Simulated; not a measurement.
# Sc7H14, PBE: a self-consistent calculation at fixed positions

Program: an electronic-structure code (development build), plane waves with its own PAW datasets. The cell is a slab in vacuum. It was generated, and needn't be a real material.

## Input

Lengths are in Å, energies in eV and positions fractional. Keys for the starting density, mixing and convergence are left out.

```yaml
crystal:
  lattice:
    - [3.306725, 0.0, 0.0]
    - [-1.671886, -2.895677, 0.0]
    - [0.0, 0.0, 29.520884]
  atoms:
    - { symbol: Sc, position: [0.210939, 0.857054, 0.04474] }
    - { symbol: Sc, position: [0.456298, 0.471948, 0.130821] }
    - { symbol: Sc, position: [0.95153, 0.175925, 0.228293] }
    - { symbol: Sc, position: [0.220341, 0.887936, 0.320826] }
    - { symbol: Sc, position: [0.764338, 0.554823, 0.417558] }
    - { symbol: Sc, position: [0.035275, 0.257658, 0.515709] }
    - { symbol: Sc, position: [0.488461, 0.878572, 0.608927] }
    - { symbol: H, position: [0.545313, 0.529341, 0.068482] }
    - { symbol: H, position: [0.877939, 0.097569, 0.170881] }
    - { symbol: H, position: [0.287691, 0.860767, 0.260417] }
    - { symbol: H, position: [0.661978, 0.558065, 0.355855] }
    - { symbol: H, position: [0.02129, 0.225047, 0.452821] }
    - { symbol: H, position: [0.420463, 0.879469, 0.533155] }
    - { symbol: H, position: [0.777888, 0.614253, 0.629091] }
    - { symbol: H, position: [0.864067, 0.230694, 0.014735] }
    - { symbol: H, position: [0.244064, 0.881334, 0.113342] }
    - { symbol: H, position: [0.580759, 0.476138, 0.20913] }
    - { symbol: H, position: [0.964002, 0.233238, 0.303327] }
    - { symbol: H, position: [0.336757, 0.792246, 0.39575] }
    - { symbol: H, position: [0.682071, 0.52809, 0.49083] }
    - { symbol: H, position: [0.108305, 0.134948, 0.585879] }
kpoints:
  mp_grid: { grid: [6, 6, 1], shift: [0.0, 0.0, 0.0] }
magnetization:
  spin_polarized: false
scf:
  occupations: { method: gaussian, width: 0.2882 }
  lower_state_search: "off"
hamiltonian:
  pseudopotentials: { kind: paw }
  xc: pbe
basis:
  ecutwfc: 420
```

## Result

- Free energy: -15182.6143 eV per cell, -722.9816 eV per atom (its zero depends on the PAW datasets)
- Energy extrapolated to zero smearing: -15182.5026 eV per cell
- Valence electrons: 91
- k-points at the start of the run: 20
- Spin: not polarised

Electrons near each atom are the smooth valence density's integral over a sphere (radii in Å: Sc 1.40, H 0.66). The spheres may overlap, only waves up to 11 Å⁻¹ are summed, and the values aren't ionic charges.

| Atom | Electrons |
|---|---|
| Sc 1 | 9.64 |
| Sc 2 | 9.76 |
| Sc 3 | 9.81 |
| Sc 4 | 9.79 |
| Sc 5 | 9.75 |
| Sc 6 | 9.82 |
| Sc 7 | 9.72 |
| H 8 | 0.74 |
| H 9 | 0.73 |
| H 10 | 0.73 |
| H 11 | 0.72 |
| H 12 | 0.71 |
| H 13 | 0.73 |
| H 14 | 0.73 |
| H 15 | 0.67 |
| H 16 | 0.75 |
| H 17 | 0.71 |
| H 18 | 0.73 |
| H 19 | 0.72 |
| H 20 | 0.71 |
| H 21 | 0.71 |

Long-wave Fourier components of the smooth valence density, as its integral over the cell times exp(-iG·r), in electrons:

| h k l | d, Å | Re | Im |
|---|---|---|---|
| 0 0 1 | 29.521 | -17.0 | -34.4 |
| 0 0 2 | 14.760 | 11.1 | -16.5 |
| 0 0 3 | 9.840 | -0.84 | -0.25 |
| 0 0 4 | 7.380 | -3.96 | -12.3 |
| 0 0 5 | 5.904 | 4.13 | -6.87 |
| 0 0 6 | 4.920 | -3.72 | -0.01 |
| 0 0 7 | 4.217 | -3.03 | -6.98 |
| 0 0 8 | 3.690 | 6.32 | -4.16 |
| 0 0 9 | 3.280 | -2.70 | 3.50 |
| 0 0 10 | 2.952 | 4.82 | -33.6 |
| 0 1 0 | 2.896 | 3.14 | 2.26 |
| 0 1 1 | 2.882 | -2.32 | 3.44 |
| 0 1 -1 | 2.882 | 2.49 | -0.38 |
| 1 -1 0 | 2.880 | -1.08 | 0.59 |

This state isn't known to be the ground state.
